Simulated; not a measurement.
# NiBr4K2, a composed functional: a self-consistent calculation at fixed positions

Program: an electronic-structure code (development build), plane waves with its own PAW datasets. The cell is a known structure type with other elements put in, at an estimated volume. It was generated, and needn't be a real material.

## Input

Lengths are in Å, energies in eV and positions fractional. Keys for the starting density, mixing and convergence are left out.

```yaml
crystal:
  lattice:
    - [0.0, 4.81833, 0.0]
    - [4.81833, 0.0, 0.0]
    - [2.409165, 2.409165, -7.863765]
  atoms:
    - { symbol: Ni, position: [0.0, 0.0, 0.0] }
    - { symbol: Br, position: [0.151, 0.151, 0.698] }
    - { symbol: Br, position: [0.849, 0.849, 0.302] }
    - { symbol: K, position: [0.352, 0.352, 0.296] }
    - { symbol: K, position: [0.648, 0.648, 0.704] }
    - { symbol: Br, position: [0.0, 0.5, 0.0] }
    - { symbol: Br, position: [0.5, 0.0, 0.0] }
kpoints:
  mp_grid: { grid: [4, 4, 3], shift: [0.0, 0.0, 0.5] }
magnetization:
  spin_polarized: false
scf:
  occupations: { method: cold, width: 0.0103 }
  lower_state_search: "off"
hamiltonian:
  pseudopotentials: { kind: paw }
  xc: { exchange: r2scan, correlation: pbe }
basis:
  ecutwfc: 500
```

## Result

- Free energy: -20108.3391 eV per cell, -2872.6199 eV per atom (its zero depends on the PAW datasets)
- Energy extrapolated to zero smearing: -20108.3391 eV per cell
- Valence electrons: 64
- k-points at the start of the run: 17
- Spin: not polarised

Electrons near each atom are the smooth valence density's integral over a sphere (radii in Å: Ni 1.38, Br 1.40, K 1.40). The spheres may overlap, only waves up to 11 Å⁻¹ are summed, and the values aren't ionic charges.

| Atom | Electrons |
|---|---|
| Ni 1 | 17.75 |
| Br 2 | 6.22 |
| Br 3 | 6.22 |
| K 4 | 7.81 |
| K 5 | 7.81 |
| Br 6 | 6.29 |
| Br 7 | 6.29 |

Long-wave Fourier components of the smooth valence density, as its integral over the cell times exp(-iG·r), in electrons:

| h k l | d, Å | Re | Im |
|---|---|---|---|
| 0 0 1 | 7.864 | 21.0 | 0.00 |
| 0 1 0 | 4.607 | 13.3 | 0.00 |
| 1 0 0 | 4.607 | 13.3 | 0.00 |
| 0 1 1 | 4.607 | 13.3 | 0.00 |
| 1 0 1 | 4.607 | 13.3 | 0.00 |
| 0 0 2 | 3.932 | 6.34 | 0.00 |
| 0 1 2 | 3.548 | 18.0 | 0.00 |
| 0 1 -1 | 3.548 | 18.0 | 0.00 |
| 1 0 2 | 3.548 | 18.0 | 0.00 |
| 1 0 -1 | 3.548 | 18.0 | 0.00 |
| 1 1 1 | 3.407 | 25.4 | 0.00 |
| 1 -1 0 | 3.407 | 25.4 | 0.00 |
| 1 1 0 | 3.126 | 2.55 | 0.00 |
| 1 1 2 | 3.126 | 2.55 | 0.00 |

This state isn't known to be the ground state.
